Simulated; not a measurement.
# Sr2Ga2H2Si2, PBE: a self-consistent calculation at fixed positions

Program: an electronic-structure code (development build), plane waves with its own PAW datasets. The cell is strained, with displaced atoms. It was generated, and needn't be a real material.

## Input

Lengths are in Å, energies in eV and positions fractional. Keys for the starting density, mixing and convergence are left out.

```yaml
crystal:
  lattice:
    - [6.467899, 3.548608, -0.203935]
    - [-2.183812, 3.596837, -0.002473]
    - [-0.120319, -0.072877, 5.084123]
  atoms:
    - { symbol: Sr, position: [0.994904, 0.039124, 0.98037] }
    - { symbol: Sr, position: [0.484477, 0.452072, 0.983184] }
    - { symbol: Ga, position: [0.349307, 0.978085, 0.494934] }
    - { symbol: Ga, position: [0.835482, 0.489521, 0.587278] }
    - { symbol: H, position: [0.327937, 0.036055, 0.927583] }
    - { symbol: H, position: [0.840739, 0.517907, 0.88374] }
    - { symbol: Si, position: [0.179624, 0.472354, 0.432711] }
    - { symbol: Si, position: [0.688619, 0.995773, 0.461682] }
kpoints:
  mp_grid: { grid: [3, 4, 4], shift: [0.0, 0.5, 0.5] }
magnetization:
  spin_polarized: false
scf:
  occupations: { method: cold, width: 0.0128 }
  lower_state_search: "off"
hamiltonian:
  pseudopotentials: { kind: paw }
  xc: pbe
basis:
  ecutwfc: 420
```

## Result

- Free energy: -15960.1365 eV per cell, -1995.0171 eV per atom (its zero depends on the PAW datasets)
- Energy extrapolated to zero smearing: -15960.1365 eV per cell
- Valence electrons: 56
- k-points at the start of the run: 24
- Spin: not polarised

Electrons near each atom are the smooth valence density's integral over a sphere (radii in Å: Sr 1.40, Ga 1.40, H 0.66, Si 1.40). The spheres may overlap, only waves up to 11 Å⁻¹ are summed, and the values aren't ionic charges.

| Atom | Electrons |
|---|---|
| Sr 1 | 8.06 |
| Sr 2 | 8.06 |
| Ga 3 | 12.08 |
| Ga 4 | 12.40 |
| H 5 | 0.66 |
| H 6 | 0.75 |
| Si 7 | 3.26 |
| Si 8 | 3.32 |

Long-wave Fourier components of the smooth valence density, as its integral over the cell times exp(-iG·r), in electrons:

| h k l | d, Å | Re | Im |
|---|---|---|---|
| 1 0 0 | 7.362 | -0.61 | 0.01 |
| 0 0 1 | 5.078 | -9.87 | 6.39 |
| 1 0 -1 | 4.293 | 6.95 | -3.04 |
| 0 1 0 | 4.204 | 0.09 | -3.14 |
| 1 0 1 | 4.076 | -3.87 | 3.05 |
| 1 -1 0 | 3.722 | -3.28 | -13.2 |
| 2 0 0 | 3.681 | 0.05 | 18.6 |
| 1 1 0 | 3.583 | -1.37 | -14.9 |
| 0 1 -1 | 3.243 | -1.78 | 1.67 |
| 0 1 1 | 3.233 | -0.56 | -8.43 |
| 2 0 -1 | 3.062 | 22.3 | -10.7 |
| 1 -1 -1 | 3.039 | 14.9 | 11.7 |
| 1 1 -1 | 2.969 | 11.3 | 14.1 |
| 1 -1 1 | 2.966 | 24.6 | 8.65 |

This state isn't known to be the ground state.
